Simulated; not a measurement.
# Sn8Ge4, r2SCAN: a self-consistent calculation at fixed positions

Program: an electronic-structure code (development build), plane waves with its own PAW datasets. The cell is a known structure type with other elements put in, at an estimated volume. It was generated, and needn't be a real material.

## Input

Lengths are in Å, energies in eV and positions fractional. Keys for the starting density, mixing and convergence are left out.

```yaml
crystal:
  lattice:
    - [5.9268, 0.0, 0.0]
    - [0.0, 5.300883, 0.0]
    - [0.0, 0.0, 6.585333]
  atoms:
    - { symbol: Sn, position: [0.2394, 0.892, 0.4221] }
    - { symbol: Sn, position: [0.2606, 0.608, 0.9221] }
    - { symbol: Sn, position: [0.7394, 0.608, 0.5779] }
    - { symbol: Sn, position: [0.7606, 0.892, 0.0779] }
    - { symbol: Sn, position: [0.7606, 0.108, 0.5779] }
    - { symbol: Sn, position: [0.7394, 0.392, 0.0779] }
    - { symbol: Sn, position: [0.2606, 0.392, 0.4221] }
    - { symbol: Sn, position: [0.2394, 0.108, 0.9221] }
    - { symbol: Ge, position: [0.5, 0.6613, 0.25] }
    - { symbol: Ge, position: [0.0, 0.8387, 0.75] }
    - { symbol: Ge, position: [0.5, 0.3387, 0.75] }
    - { symbol: Ge, position: [0.0, 0.1613, 0.25] }
kpoints:
  mp_grid: { grid: [3, 4, 3], shift: [0.0, 0.5, 0.0] }
magnetization:
  spin_polarized: false
scf:
  occupations: { method: fermi_dirac }
  lower_state_search: "off"
hamiltonian:
  pseudopotentials: { kind: paw }
  xc: r2scan
basis:
  ecutwfc: 500
```

## Result

- Free energy: -65492.3271 eV per cell, -5457.6939 eV per atom (its zero depends on the PAW datasets)
- Energy extrapolated to zero smearing: -65492.2495 eV per cell
- Valence electrons: 168
- k-points at the start of the run: 8
- Spin: not polarised

Electrons near each atom are the smooth valence density's integral over a sphere (radii in Å: Sn 1.40, Ge 1.40). The spheres may overlap, only waves up to 11 Å⁻¹ are summed, and the values aren't ionic charges.

| Atom | Electrons |
|---|---|
| Sn 1 | 12.91 |
| Sn 2 | 12.91 |
| Sn 3 | 12.91 |
| Sn 4 | 12.91 |
| Sn 5 | 12.91 |
| Sn 6 | 12.91 |
| Sn 7 | 12.91 |
| Sn 8 | 12.91 |
| Ge 9 | 14.21 |
| Ge 10 | 14.21 |
| Ge 11 | 14.21 |
| Ge 12 | 14.21 |

Long-wave Fourier components of the smooth valence density, as its integral over the cell times exp(-iG·r), in electrons:

| h k l | d, Å | Re | Im |
|---|---|---|---|
| 1 1 0 | 3.951 | 27.5 | 0.00 |
| 1 -1 0 | 3.951 | 27.5 | 0.00 |
| 1 1 1 | 3.388 | -33.9 | 0.00 |
| 1 1 -1 | 3.388 | 33.9 | 0.00 |
| 1 -1 1 | 3.388 | 33.9 | 0.00 |
| 1 -1 -1 | 3.388 | -33.9 | 0.00 |
| 0 0 2 | 3.293 | -1.56 | 0.00 |
| 2 0 0 | 2.963 | -25.3 | 0.00 |
| 1 0 2 | 2.878 | 52.1 | 0.00 |
| 1 0 -2 | 2.878 | -52.1 | 0.00 |
| 0 2 0 | 2.650 | -3.41 | 0.00 |
| 1 1 2 | 2.530 | -16.9 | 0.00 |
| 1 1 -2 | 2.530 | -16.9 | 0.00 |
| 1 -1 2 | 2.530 | -16.9 | 0.00 |

This state isn't known to be the ground state.
